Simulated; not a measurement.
# BeAu, PBE: a self-consistent calculation at fixed positions

Program: an electronic-structure code (development build), plane waves with its own PAW datasets. The cell is a known structure type with other elements put in, at an estimated volume. It was generated, and needn't be a real material.

## Input

Lengths are in Å, energies in eV and positions fractional. Keys for the starting density, mixing and convergence are left out.

```yaml
crystal:
  lattice:
    - [0.0, 2.310974, 2.310974]
    - [2.310974, 0.0, 2.310974]
    - [2.310974, 2.310974, 0.0]
  atoms:
    - { symbol: Be, position: [0.5, 0.5, 0.5] }
    - { symbol: Au, position: [0.0, 0.0, 0.0] }
kpoints:
  mp_grid: { grid: [7, 7, 7], shift: [0.0, 0.0, 0.0] }
magnetization:
  spin_polarized: false
scf:
  occupations: { method: fermi_dirac }
  lower_state_search: "off"
hamiltonian:
  pseudopotentials: { kind: paw }
  xc: pbe
basis:
  ecutwfc: 420
```

## Result

- Free energy: -13241.6536 eV per cell, -6620.8268 eV per atom (its zero depends on the PAW datasets)
- Energy extrapolated to zero smearing: -13241.6477 eV per cell
- Valence electrons: 21
- k-points at the start of the run: 20
- Spin: not polarised

Electrons near each atom are the smooth valence density's integral over a sphere (radii in Å: Be 1.31, Au 1.40). The spheres may overlap, only waves up to 11 Å⁻¹ are summed, and the values aren't ionic charges.

| Atom | Electrons |
|---|---|
| Be 1 | 2.54 |
| Au 2 | 18.14 |

Long-wave Fourier components of the smooth valence density, as its integral over the cell times exp(-iG·r), in electrons:

| h k l | d, Å | Re | Im |
|---|---|---|---|
| 0 0 1 | 2.668 | 10.0 | 0.00 |
| 0 1 0 | 2.668 | 10.0 | 0.00 |
| 1 0 0 | 2.668 | 10.0 | 0.00 |
| 1 1 1 | 2.668 | 10.0 | 0.00 |
| 0 1 1 | 2.311 | 8.90 | 0.00 |
| 1 0 1 | 2.311 | 8.90 | 0.00 |
| 1 1 0 | 2.311 | 8.90 | 0.00 |
| 1 1 2 | 1.634 | 4.63 | 0.00 |
| 1 2 1 | 1.634 | 4.63 | 0.00 |
| 1 -1 0 | 1.634 | 4.63 | 0.00 |
| 2 1 1 | 1.634 | 4.63 | 0.00 |
| 0 1 -1 | 1.634 | 4.63 | 0.00 |
| 1 0 -1 | 1.634 | 4.63 | 0.00 |
| 0 1 2 | 1.394 | 3.07 | 0.00 |

This state isn't known to be the ground state.
